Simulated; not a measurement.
# NiSbHo, LDA +U with spin-orbit coupling: a self-consistent calculation at fixed positions

Program: an electronic-structure code (development build), plane waves with its own PAW datasets. The cell is strained, with displaced atoms. It was generated, and needn't be a real material.

## Input

Lengths are in Å, energies in eV and positions fractional. Keys for the starting density, mixing and convergence are left out.

```yaml
crystal:
  lattice:
    - [-0.004712, 3.124637, 3.129446]
    - [3.134117, -0.009844, 3.134578]
    - [3.128126, 3.123779, -0.003854]
  atoms:
    - { symbol: Ni, position: [0.256354, 0.241446, 0.244786], spin: 2, spin_axis: [0.7076, 0.70661, -0.00087] }
    - { symbol: Sb, position: [0.988444, 0.02014, 0.999273] }
    - { symbol: Ho, position: [0.496535, 0.500107, 0.483538], spin: -4, spin_axis: [0.7076, 0.70661, -0.00087] }
kpoints:
  mp_grid: { grid: [5, 5, 5], shift: [0.0, 0.5, 0.0] }
magnetization:
  noncollinear: true
  spin_orbit: true
scf:
  occupations: { method: fermi_dirac }
hamiltonian:
  pseudopotentials: { kind: paw_fr }
  xc: lda
  hubbard:
    projectors: all-electron-ortho-atomic
    sites: [{ species: Ho, l: f, u_eff: 2.13 }]
basis:
  ecutwfc: 420
```

## Result

- Free energy: -23226.2834 eV per cell, -7742.0945 eV per atom (its zero depends on the PAW datasets)
- Energy extrapolated to zero smearing: -23226.2534 eV per cell
- Valence electrons: 54
- k-points at the start of the run: 125
- Spin: spinor wavefunctions
- Total spin moment of the cell: about (-2.1, -2.2, -2.2) μB

Electrons near each atom are the smooth valence density's integral over a sphere (radii in Å: Ni 1.38, Sb 1.40, Ho 1.40). The spheres may overlap, only waves up to 11 Å⁻¹ are summed, and the values aren't ionic charges. The spin moments are the program's own, under a smooth weight round each atom that overlaps its neighbours', so an atom can show some of a neighbour's spin and they needn't add up to the total.

| Atom | Electrons | Spin moment (x, y, z), μB |
|---|---|---|
| Ni 1 | 17.89 | -0.02, -0.02, -0.02 |
| Sb 2 | 13.33 | 0.00, 0.00, 0.00 |
| Ho 3 | 19.02 | -1.99, -2.05, -2.06 |

Eigenvalues of the Hubbard occupation matrices (spin and orbital together):

- Ho 3 4f: 0.02 0.03 0.03 0.16 0.99 1.00 1.00 1.00 1.00 1.00 1.00 1.00 1.00 1.00

Long-wave Fourier components of the smooth valence density, as its integral over the cell times exp(-iG·r), in electrons:

| h k l | d, Å | Re | Im |
|---|---|---|---|
| 0 1 0 | 3.625 | -4.16 | -16.1 |
| 1 0 0 | 3.617 | -5.50 | -14.4 |
| 0 0 1 | 3.616 | -4.31 | -16.3 |
| 1 1 1 | 3.610 | -5.45 | 12.4 |
| 1 1 0 | 3.134 | 9.13 | -0.40 |
| 0 1 1 | 3.134 | 9.05 | -0.91 |
| 1 0 1 | 3.129 | 8.99 | 2.54 |
| 1 -1 0 | 2.218 | 28.1 | 0.46 |
| 0 1 -1 | 2.217 | 28.2 | -1.70 |
| 1 2 1 | 2.216 | 28.1 | 1.28 |
| 1 0 -1 | 2.215 | 28.2 | -1.23 |
| 2 1 1 | 2.211 | 28.1 | 1.74 |
| 1 1 2 | 2.210 | 27.9 | 2.95 |
| 1 2 0 | 1.892 | -3.99 | 8.72 |

This state isn't known to be the ground state. An open f shell has many self-consistent states, and a run often ends in a higher one.
